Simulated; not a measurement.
# KYbO2, a composed functional: a self-consistent calculation at fixed positions

Program: an electronic-structure code (development build), plane waves with its own PAW datasets. The cell is a known structure type with other elements put in, then strained and with its atoms displaced. It was generated, and needn't be a real material.

## Input

Lengths are in Å, energies in eV and positions fractional. Keys for the starting density, mixing and convergence are left out.

```yaml
crystal:
  lattice:
    - [3.60913, 0.024258, 0.014836]
    - [-1.783557, 3.106128, 0.030867]
    - [-1.770849, 1.106883, 6.587695]
  atoms:
    - { symbol: K, position: [0.019859, 0.027382, 0.999436] }
    - { symbol: Yb, position: [0.543392, 0.508392, 0.504025] }
    - { symbol: O, position: [0.131862, 0.882299, 0.332638] }
    - { symbol: O, position: [0.910652, 0.108807, 0.675072] }
kpoints:
  mp_grid: { grid: [6, 6, 3], shift: [0.0, 0.5, 0.0] }
magnetization:
  spin_polarized: false
scf:
  occupations: { method: methfessel_paxton, width: 0.0883 }
  lower_state_search: standard
hamiltonian:
  pseudopotentials: { kind: paw }
  xc: { exchange: r2scan, correlation: pbesol }
basis:
  ecutwfc: 500
```

## Result

- Free energy: -16506.5700 eV per cell, -4126.6425 eV per atom (its zero depends on the PAW datasets)
- Energy extrapolated to zero smearing: -16506.5698 eV per cell
- Valence electrons: 45
- k-points at the start of the run: 54
- Spin: not polarised

Electrons near each atom are the smooth valence density's integral over a sphere (radii in Å: K 1.40, Yb 1.40, O 0.95). The spheres may overlap, only waves up to 11 Å⁻¹ are summed, and the values aren't ionic charges.

| Atom | Electrons |
|---|---|
| K 1 | 8.13 |
| Yb 2 | 21.95 |
| O 3 | 5.69 |
| O 4 | 5.70 |

Long-wave Fourier components of the smooth valence density, as its integral over the cell times exp(-iG·r), in electrons:

| h k l | d, Å | Re | Im |
|---|---|---|---|
| 0 0 1 | 6.581 | -19.6 | 0.70 |
| 0 0 2 | 3.290 | 17.2 | -0.58 |
| 1 0 0 | 3.112 | -3.56 | 2.86 |
| 1 -1 -1 | 3.070 | -3.63 | 2.41 |
| 0 1 0 | 3.068 | -4.24 | 0.17 |
| 0 1 1 | 2.994 | 23.3 | -2.12 |
| 1 0 -1 | 2.977 | 22.7 | -4.83 |
| 1 -1 0 | 2.958 | 22.4 | -3.53 |
| 1 0 1 | 2.674 | 11.4 | -3.80 |
| 1 -1 -2 | 2.635 | 11.8 | -1.50 |
| 0 1 -1 | 2.607 | 11.6 | -1.59 |
| 0 1 2 | 2.476 | -17.8 | 0.95 |
| 1 0 -2 | 2.436 | -17.2 | 3.22 |
| 1 -1 1 | 2.435 | -16.9 | 5.01 |

This state isn't known to be the ground state.
